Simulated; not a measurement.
# Zn2Sn2Eu2, PBE: a self-consistent calculation at fixed positions

Program: an electronic-structure code (development build), plane waves with its own PAW datasets. The cell is a known structure type with other elements put in, at an estimated volume. It was generated, and needn't be a real material.

## Input

Lengths are in Å, energies in eV and positions fractional. Keys for the starting density, mixing and convergence are left out.

```yaml
crystal:
  lattice:
    - [2.26326, 3.920081, 0.0]
    - [-2.26326, 3.920081, 0.0]
    - [0.0, 0.0, 9.065668]
  atoms:
    - { symbol: Zn, position: [0.3333, 0.3334, 0.25] }
    - { symbol: Zn, position: [0.6666, 0.6667, 0.75] }
    - { symbol: Sn, position: [0.3333, 0.3334, 0.75] }
    - { symbol: Sn, position: [0.6666, 0.6667, 0.25] }
    - { symbol: Eu, position: [0.0, 0.0, 0.0] }
    - { symbol: Eu, position: [0.0, 0.0, 0.5] }
kpoints:
  mp_grid: { grid: [5, 5, 2], shift: [0.0, 0.0, 0.0] }
magnetization:
  spin_polarized: false
scf:
  occupations: { method: fermi_dirac }
  lower_state_search: "off"
hamiltonian:
  pseudopotentials: { kind: paw }
  xc: pbe
basis:
  ecutwfc: 420
```

## Result

- Free energy: -36209.0752 eV per cell, -6034.8459 eV per atom (its zero depends on the PAW datasets)
- Energy extrapolated to zero smearing: -36208.1402 eV per cell
- Valence electrons: 86
- k-points at the start of the run: 18
- Spin: not polarised

Electrons near each atom are the smooth valence density's integral over a sphere (radii in Å: Zn 1.40, Sn 1.40, Eu 1.40). The spheres may overlap, only waves up to 11 Å⁻¹ are summed, and the values aren't ionic charges.

| Atom | Electrons |
|---|---|
| Zn 1 | 11.30 |
| Zn 2 | 11.30 |
| Sn 3 | 12.40 |
| Sn 4 | 12.40 |
| Eu 5 | 14.62 |
| Eu 6 | 14.62 |

Long-wave Fourier components of the smooth valence density, as the integral over the cell of the density times exp(-iG·r), in electrons:

| h k l | d, Å | Re | Im |
|---|---|---|---|
| 0 0 2 | 4.533 | -16.2 | 0.00 |
| 0 1 0 | 3.920 | 3.85 | 0.01 |
| 1 0 0 | 3.920 | 3.85 | -0.01 |
| 1 1 0 | 3.920 | 3.86 | 0.00 |
| 0 1 1 | 3.598 | 0.35 | 0.00 |
| 0 1 -1 | 3.598 | -0.35 | 0.00 |
| 1 0 1 | 3.598 | 0.35 | 0.00 |
| 1 0 -1 | 3.598 | -0.35 | 0.00 |
| 1 1 1 | 3.598 | -0.35 | 0.00 |
| 1 1 -1 | 3.598 | 0.35 | 0.00 |
| 0 1 2 | 2.965 | 35.4 | -0.01 |
| 0 1 -2 | 2.965 | 35.4 | -0.01 |
| 1 0 2 | 2.965 | 35.4 | 0.01 |
| 1 0 -2 | 2.965 | 35.4 | 0.01 |

This state isn't known to be the ground state. Spin polarisation was switched off, and a magnetic state may lie much lower.
